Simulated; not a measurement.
# Fe2Si4Lu4, HSE06: a self-consistent calculation at fixed positions

Program: an electronic-structure code (development build), plane waves with its own PAW datasets. The cell is a known structure type with other elements put in, then strained and with its atoms displaced. It was generated, and needn't be a real material.

## Input

Lengths are in Å, energies in eV and positions fractional. Keys for the starting density, mixing and convergence are left out.

```yaml
crystal:
  lattice:
    - [-0.0004, 4.07278, -0.000593]
    - [5.141066, -2.036895, -0.000802]
    - [-0.474056, 2.037686, -8.573865]
  atoms:
    - { symbol: Fe, position: [0.281109, 0.917557, 0.372108] }
    - { symbol: Fe, position: [0.729557, 0.07665, 0.618488] }
    - { symbol: Si, position: [0.387091, 0.302986, 0.56922] }
    - { symbol: Si, position: [0.665459, 0.737951, 0.428916] }
    - { symbol: Si, position: [0.470692, 0.861134, 0.86854] }
    - { symbol: Si, position: [0.484481, 0.126655, 0.125824] }
    - { symbol: Lu, position: [0.987843, 0.659643, 0.674957] }
    - { symbol: Lu, position: [0.984577, 0.304558, 0.326917] }
    - { symbol: Lu, position: [0.189578, 0.279024, 0.897002] }
    - { symbol: Lu, position: [0.819221, 0.740832, 0.106485] }
kpoints:
  mp_grid: { grid: [3, 2, 1], shift: [0, 0, 0] }
magnetization:
  spin_polarized: false
scf:
  occupations: { method: fermi_dirac }
hamiltonian:
  pseudopotentials: { kind: paw }
  xc: hse06
basis:
  ecutwfc: 420
```

## Result

The hybrid ran on the mesh above. Its free energy and density were then corrected to a 5×4×2 mesh, by adding the change that a PBE run showed between the two meshes.

- Free energy: -70436.2759 eV per cell, -7043.6276 eV per atom (its zero depends on the PAW datasets)
- Valence electrons: 148
- k-points at the start of the run: 4
- Spin: not polarised

Electrons near each atom are the smooth valence density's integral over a sphere (radii in Å: Fe 1.40, Si 1.40, Lu 1.40). The spheres may overlap, only waves up to 11 Å⁻¹ are summed, and the values aren't ionic charges.

| Atom | Electrons |
|---|---|
| Fe 1 | 16.06 |
| Fe 2 | 16.00 |
| Si 3 | 3.63 |
| Si 4 | 3.76 |
| Si 5 | 3.52 |
| Si 6 | 3.57 |
| Lu 7 | 22.98 |
| Lu 8 | 22.98 |
| Lu 9 | 22.88 |
| Lu 10 | 22.92 |

Long-wave Fourier components of the smooth valence density, as its integral over the cell times exp(-iG·r), in electrons:

| h k l | d, Å | Re | Im |
|---|---|---|---|
| 0 0 1 | 8.574 | -7.77 | -0.88 |
| 0 1 0 | 5.133 | 3.61 | -1.05 |
| 0 1 -1 | 4.515 | -10.7 | 6.97 |
| 0 1 1 | 4.301 | -8.84 | -4.85 |
| 0 0 2 | 4.287 | -10.1 | 0.10 |
| 1 -1 1 | 3.713 | 44.3 | -1.18 |
| 1 0 0 | 3.712 | 43.5 | 2.89 |
| 1 -1 0 | 3.681 | 0.71 | 2.00 |
| 1 0 1 | 3.681 | 2.37 | -3.52 |
| 0 1 -2 | 3.383 | -37.5 | -1.48 |
| 0 1 2 | 3.205 | 52.6 | 0.01 |
| 1 -1 2 | 3.187 | -9.09 | 0.34 |
| 1 0 -1 | 3.186 | -7.50 | -2.97 |
| 1 0 2 | 3.127 | 35.2 | -2.21 |

This state isn't known to be the ground state.
